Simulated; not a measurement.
# Cd2P2Se6, a composed functional: a self-consistent calculation at fixed positions

Program: an electronic-structure code (development build), plane waves with its own PAW datasets. The cell is a known structure type with other elements put in, then strained and with its atoms displaced. It was generated, and needn't be a real material.

## Input

Lengths are in Å, energies in eV and positions fractional. Keys for the starting density, mixing and convergence are left out.

```yaml
crystal:
  lattice:
    - [3.359425, 5.543675, -0.06378]
    - [-3.16349, 5.430552, 0.015525]
    - [-3.311581, 1.743392, 6.675478]
  atoms:
    - { symbol: Cd, position: [0.292852, 0.360735, 0.973796] }
    - { symbol: Cd, position: [0.697681, 0.657062, 0.027133] }
    - { symbol: P, position: [0.069794, 0.861555, 0.166559] }
    - { symbol: P, position: [0.960329, 0.096201, 0.842475] }
    - { symbol: Se, position: [0.708046, 0.12322, 0.239999] }
    - { symbol: Se, position: [0.145838, 0.477451, 0.269829] }
    - { symbol: Se, position: [0.407676, 0.858627, 0.237555] }
    - { symbol: Se, position: [0.218471, 0.849262, 0.774948] }
    - { symbol: Se, position: [0.95916, 0.42858, 0.737396] }
    - { symbol: Se, position: [0.623146, 0.157889, 0.744895] }
kpoints:
  mp_grid: { grid: [2, 2, 2], shift: [0, 0, 0] }
magnetization:
  spin_polarized: false
scf:
  occupations: { method: fermi_dirac, width: 0.0575 }
hamiltonian:
  pseudopotentials: { kind: paw }
  xc:
    exchange: hjs_pbesol
    correlation: pbesol
    exx: { coeff: 0.301, omega: 0.155 }
basis:
  ecutwfc: 420
```

## Result

The hybrid ran on the mesh above. Its free energy and density were then corrected to a 4×4×3 mesh, by adding the change that a PBEsol run showed between the two meshes.

- Free energy: -50563.5423 eV per cell, -5056.3542 eV per atom (its zero depends on the PAW datasets)
- Valence electrons: 146
- k-points at the start of the run: 8
- Spin: not polarised

Electrons near each atom are the smooth valence density's integral over a sphere (radii in Å: Cd 1.40, P 1.39, Se 1.40). The spheres may overlap, only waves up to 11 Å⁻¹ are summed, and the values aren't ionic charges.

| Atom | Electrons |
|---|---|
| Cd 1 | 18.92 |
| Cd 2 | 18.57 |
| P 3 | 5.34 |
| P 4 | 6.44 |
| Se 5 | 14.99 |
| Se 6 | 15.37 |
| Se 7 | 15.15 |
| Se 8 | 15.53 |
| Se 9 | 15.56 |
| Se 10 | 15.25 |

Long-wave Fourier components of the smooth valence density, as the integral over the cell of the density times exp(-iG·r), in electrons:

| h k l | d, Å | Re | Im |
|---|---|---|---|
| 0 0 1 | 6.642 | 40.7 | -0.20 |
| 1 0 0 | 5.436 | -4.20 | -6.53 |
| 0 1 1 | 5.342 | 1.66 | 2.85 |
| 1 1 0 | 5.299 | -13.6 | 7.70 |
| 1 0 -1 | 4.997 | -7.72 | -14.8 |
| 0 1 0 | 4.795 | -7.22 | -5.37 |
| 1 1 1 | 4.788 | -5.91 | 7.59 |
| 0 1 2 | 3.729 | -18.6 | 5.70 |
| 1 1 -1 | 3.703 | -16.9 | -9.48 |
| 1 0 1 | 3.702 | -9.47 | 10.1 |
| 0 0 2 | 3.321 | -42.6 | 0.59 |
| 1 0 -2 | 3.304 | -23.8 | 0.12 |
| 1 -1 -1 | 3.259 | 3.11 | 3.37 |
| 2 1 0 | 3.238 | -3.03 | -2.82 |

This state isn't known to be the ground state.
